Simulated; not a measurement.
# CeCd3, r2SCAN: a self-consistent calculation at fixed positions

Program: an electronic-structure code (development build), plane waves with its own PAW datasets. The cell is a known structure type with other elements put in, at an estimated volume. It was generated, and needn't be a real material.

## Input

Lengths are in Å, energies in eV and positions fractional. Keys for the starting density, mixing and convergence are left out.

```yaml
crystal:
  lattice:
    - [4.594415, 0.0, 0.0]
    - [0.0, 4.594415, 0.0]
    - [0.0, 0.0, 4.594415]
  atoms:
    - { symbol: Ce, position: [0.0, 0.0, 0.0] }
    - { symbol: Cd, position: [0.0, 0.5, 0.5] }
    - { symbol: Cd, position: [0.5, 0.0, 0.5] }
    - { symbol: Cd, position: [0.5, 0.5, 0.0] }
kpoints:
  mp_grid: { grid: [4, 4, 4], shift: [0.5, 0.5, 0.5] }
magnetization:
  spin_polarized: false
scf:
  occupations: { method: fermi_dirac }
  lower_state_search: standard
hamiltonian:
  pseudopotentials: { kind: paw }
  xc: r2scan
basis:
  ecutwfc: 500
```

## Result

- Free energy: -31394.7609 eV per cell, -7848.6902 eV per atom (its zero depends on the PAW datasets)
- Energy extrapolated to zero smearing: -31394.6093 eV per cell
- Valence electrons: 72
- k-points at the start of the run: 4
- Spin: not polarised

Electrons near each atom are the smooth valence density's integral over a sphere (radii in Å: Ce 1.40, Cd 1.40). The spheres may overlap, only waves up to 11 Å⁻¹ are summed, and the values aren't ionic charges.

| Atom | Electrons |
|---|---|
| Ce 1 | 9.31 |
| Cd 2 | 18.79 |
| Cd 3 | 18.79 |
| Cd 4 | 18.79 |

Long-wave Fourier components of the smooth valence density, as the integral over the cell of the density times exp(-iG·r), in electrons:

| h k l | d, Å | Re | Im |
|---|---|---|---|
| 0 0 1 | 4.594 | -8.99 | 0.00 |
| 0 1 0 | 4.594 | -8.99 | 0.00 |
| 1 0 0 | 4.594 | -8.99 | 0.00 |
| 0 1 1 | 3.249 | -9.12 | 0.00 |
| 0 1 -1 | 3.249 | -9.12 | 0.00 |
| 1 0 1 | 3.249 | -9.12 | 0.00 |
| 1 0 -1 | 3.249 | -9.12 | 0.00 |
| 1 1 0 | 3.249 | -9.12 | 0.00 |
| 1 -1 0 | 3.249 | -9.12 | 0.00 |
| 1 1 1 | 2.653 | 40.3 | 0.00 |
| 1 1 -1 | 2.653 | 40.3 | 0.00 |
| 1 -1 1 | 2.653 | 40.3 | 0.00 |
| 1 -1 -1 | 2.653 | 40.3 | 0.00 |
| 0 0 2 | 2.297 | 34.9 | 0.00 |

This state isn't known to be the ground state. Spin polarisation was switched off, and a magnetic state may lie much lower.
